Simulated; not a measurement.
# Br2Pd5, PBE: a self-consistent calculation at fixed positions

Program: an electronic-structure code (development build), plane waves with its own PAW datasets. The cell is a crystal's, with a point defect. It was generated, and needn't be a real material.

## Input

Lengths are in Å, energies in eV and positions fractional. Keys for the starting density, mixing and convergence are left out.

```yaml
crystal:
  lattice:
    - [-2.037198, 6.296992, 4.129709]
    - [4.245656, 0.041359, 0.023224]
    - [2.119916, 2.192388, -4.226901]
  atoms:
    - { symbol: Br, position: [0.974892, 0.982177, 0.044264] }
    - { symbol: Br, position: [0.540714, 0.0414, 0.465669] }
    - { symbol: Pd, position: [0.375042, 0.266195, 0.884042] }
    - { symbol: Pd, position: [0.900865, 0.260904, 0.387551] }
    - { symbol: Pd, position: [0.12677, 0.80856, 0.56778] }
    - { symbol: Pd, position: [0.216093, 0.497933, 0.197726] }
    - { symbol: Pd, position: [0.746, 0.522757, 0.739234] }
kpoints:
  mp_grid: { grid: [3, 5, 4], shift: [0.5, 0.5, 0.5] }
magnetization:
  spin_polarized: false
scf:
  occupations: { method: fermi_dirac }
  lower_state_search: "off"
hamiltonian:
  pseudopotentials: { kind: paw }
  xc: pbe
basis:
  ecutwfc: 420
```

## Result

- Free energy: -40427.6687 eV per cell, -5775.3812 eV per atom (its zero depends on the PAW datasets)
- Energy extrapolated to zero smearing: -40427.4794 eV per cell
- Valence electrons: 104
- k-points at the start of the run: 30
- Spin: not polarised

Electrons near each atom are the smooth valence density's integral over a sphere (radii in Å: Br 1.40, Pd 1.40). The spheres may overlap, only waves up to 11 Å⁻¹ are summed, and the values aren't ionic charges.

| Atom | Electrons |
|---|---|
| Br 1 | 6.01 |
| Br 2 | 5.94 |
| Pd 3 | 16.94 |
| Pd 4 | 17.13 |
| Pd 5 | 17.09 |
| Pd 6 | 17.08 |
| Pd 7 | 16.98 |

Long-wave Fourier components of the smooth valence density, as its integral over the cell times exp(-iG·r), in electrons:

| h k l | d, Å | Re | Im |
|---|---|---|---|
| 1 0 0 | 7.510 | 16.6 | -11.1 |
| 0 0 1 | 4.735 | -10.1 | 4.85 |
| 1 0 -1 | 4.213 | -5.52 | 3.13 |
| 1 0 1 | 3.826 | -26.0 | -22.9 |
| 0 1 0 | 3.808 | -16.8 | -13.2 |
| 1 -1 -1 | 3.774 | -17.4 | -12.6 |
| 2 0 0 | 3.755 | -14.7 | 5.78 |
| 0 1 1 | 3.732 | -15.3 | -10.7 |
| 1 -1 0 | 3.692 | -4.13 | -10.2 |
| 1 1 0 | 3.162 | 5.87 | 5.93 |
| 2 0 -1 | 3.108 | -5.39 | 17.5 |
| 2 -1 -1 | 3.099 | 6.05 | 8.20 |
| 1 1 1 | 3.031 | -7.25 | 10.4 |
| 2 -1 0 | 2.972 | -6.28 | 4.59 |

This state isn't known to be the ground state.
